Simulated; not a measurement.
# Cl6Rb2SrTb, PBE: a self-consistent calculation at fixed positions

Program: an electronic-structure code (development build), plane waves with its own PAW datasets. The cell is a known structure type with other elements put in, then strained and with its atoms displaced. It was generated, and needn't be a real material.

## Input

Lengths are in Å, energies in eV and positions fractional. Keys for the starting density, mixing and convergence are left out.

```yaml
crystal:
  lattice:
    - [0.117648, 5.317362, 5.129537]
    - [5.229612, 0.072685, 5.174499]
    - [5.351157, 5.483869, -0.048859]
  atoms:
    - { symbol: Cl, position: [0.750626, 0.255125, 0.240271] }
    - { symbol: Cl, position: [0.251805, 0.757178, 0.242422] }
    - { symbol: Cl, position: [0.252096, 0.740747, 0.753081] }
    - { symbol: Cl, position: [0.742639, 0.255127, 0.747135] }
    - { symbol: Cl, position: [0.259506, 0.25099, 0.749526] }
    - { symbol: Cl, position: [0.752282, 0.753606, 0.243978] }
    - { symbol: Rb, position: [0.244564, 0.253661, 0.251292] }
    - { symbol: Rb, position: [0.753296, 0.738985, 0.749078] }
    - { symbol: Sr, position: [0.505351, 0.499813, 0.503015] }
    - { symbol: Tb, position: [0.996676, 0.995736, 0.008896] }
kpoints:
  mp_grid: { grid: [3, 3, 3], shift: [0.0, 0.0, 0.5] }
magnetization:
  spin_polarized: false
scf:
  occupations: { method: fermi_dirac }
  lower_state_search: "off"
hamiltonian:
  pseudopotentials: { kind: paw }
  xc: pbe
basis:
  ecutwfc: 420
```

## Result

- Free energy: -26515.2167 eV per cell, -2651.5217 eV per atom (its zero depends on the PAW datasets)
- Energy extrapolated to zero smearing: -26514.7614 eV per cell
- Valence electrons: 89
- k-points at the start of the run: 14
- Spin: not polarised

Electrons near each atom are the smooth valence density's integral over a sphere (radii in Å: Cl 1.28, Rb 1.40, Sr 1.40, Tb 1.40). The spheres may overlap, only waves up to 11 Å⁻¹ are summed, and the values aren't ionic charges.

| Atom | Electrons |
|---|---|
| Cl 1 | 6.32 |
| Cl 2 | 6.29 |
| Cl 3 | 6.31 |
| Cl 4 | 6.29 |
| Cl 5 | 6.31 |
| Cl 6 | 6.34 |
| Rb 7 | 7.43 |
| Rb 8 | 7.43 |
| Sr 9 | 8.33 |
| Tb 10 | 17.09 |

Long-wave Fourier components of the smooth valence density, as its integral over the cell times exp(-iG·r), in electrons:

| h k l | d, Å | Re | Im |
|---|---|---|---|
| 0 0 1 | 6.195 | 9.27 | -0.73 |
| 1 1 1 | 6.120 | 8.22 | 0.28 |
| 0 1 0 | 6.011 | 7.45 | 0.39 |
| 1 0 0 | 5.944 | 8.17 | 0.59 |
| 1 0 1 | 5.359 | 21.4 | -1.66 |
| 0 1 1 | 5.228 | 21.2 | -1.27 |
| 1 1 0 | 5.176 | 21.1 | 0.52 |
| 1 1 2 | 3.830 | 21.0 | -1.98 |
| 0 1 -1 | 3.757 | 20.7 | 2.43 |
| 2 1 1 | 3.691 | 20.6 | 0.56 |
| 1 0 -1 | 3.678 | 20.5 | 1.69 |
| 1 2 1 | 3.678 | 20.5 | 0.32 |
| 1 -1 0 | 3.661 | 20.5 | -0.97 |
| 1 0 2 | 3.272 | 8.33 | -0.75 |

This state isn't known to be the ground state.
